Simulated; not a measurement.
# Se2O4, PBE: a self-consistent calculation at fixed positions

Program: an electronic-structure code (development build), plane waves with its own PAW datasets. The cell is a known structure type with other elements put in, then strained and with its atoms displaced. It was generated, and needn't be a real material.

## Input

Lengths are in Å, energies in eV and positions fractional. Keys for the starting density, mixing and convergence are left out.

```yaml
crystal:
  lattice:
    - [-6.56623, -0.031524, 0.068442]
    - [-0.05004, -3.126491, 3.242853]
    - [-0.019191, 3.158996, 3.2743]
  atoms:
    - { symbol: Se, position: [0.994908, 0.995466, 0.995642] }
    - { symbol: Se, position: [0.49914, 0.499973, 0.50882] }
    - { symbol: O, position: [0.864305, 0.96728, 0.269792] }
    - { symbol: O, position: [0.143295, 0.271771, 0.969329] }
    - { symbol: O, position: [0.64289, 0.462587, 0.767901] }
    - { symbol: O, position: [0.357194, 0.763918, 0.472775] }
kpoints:
  mp_grid: { grid: [3, 4, 4], shift: [0.0, 0.5, 0.5] }
magnetization:
  spin_polarized: false
scf:
  occupations: { method: fermi_dirac }
  lower_state_search: "off"
hamiltonian:
  pseudopotentials: { kind: paw }
  xc: pbe
basis:
  ecutwfc: 420
```

## Result

- Free energy: -13199.7841 eV per cell, -2199.9640 eV per atom (its zero depends on the PAW datasets)
- Energy extrapolated to zero smearing: -13199.7841 eV per cell
- Valence electrons: 56
- k-points at the start of the run: 24
- Spin: not polarised

Electrons near each atom are the smooth valence density's integral over a sphere (radii in Å: Se 1.40, O 0.95). The spheres may overlap, only waves up to 11 Å⁻¹ are summed, and the values aren't ionic charges.

| Atom | Electrons |
|---|---|
| Se 1 | 17.14 |
| Se 2 | 17.61 |
| O 3 | 5.89 |
| O 4 | 5.74 |
| O 5 | 5.89 |
| O 6 | 5.92 |

Long-wave Fourier components of the smooth valence density, as its integral over the cell times exp(-iG·r), in electrons:

| h k l | d, Å | Re | Im |
|---|---|---|---|
| 1 0 0 | 6.565 | 0.18 | 0.19 |
| 0 0 1 | 4.547 | -0.09 | 1.19 |
| 0 1 0 | 4.501 | -0.24 | 0.19 |
| 1 0 1 | 3.751 | 29.1 | -5.00 |
| 1 1 0 | 3.750 | 29.5 | -3.83 |
| 1 0 -1 | 3.725 | 29.2 | 5.85 |
| 1 -1 0 | 3.675 | 29.0 | 4.79 |
| 2 0 0 | 3.282 | 18.6 | 0.92 |
| 0 1 1 | 3.258 | 23.7 | -18.3 |
| 0 1 -1 | 3.143 | 16.2 | 0.50 |
| 1 1 1 | 2.943 | -0.36 | 1.48 |
| 1 -1 -1 | 2.894 | -0.02 | -0.51 |
| 1 1 -1 | 2.845 | -13.0 | -0.33 |
| 1 -1 1 | 2.824 | 12.6 | 0.37 |

This state isn't known to be the ground state.
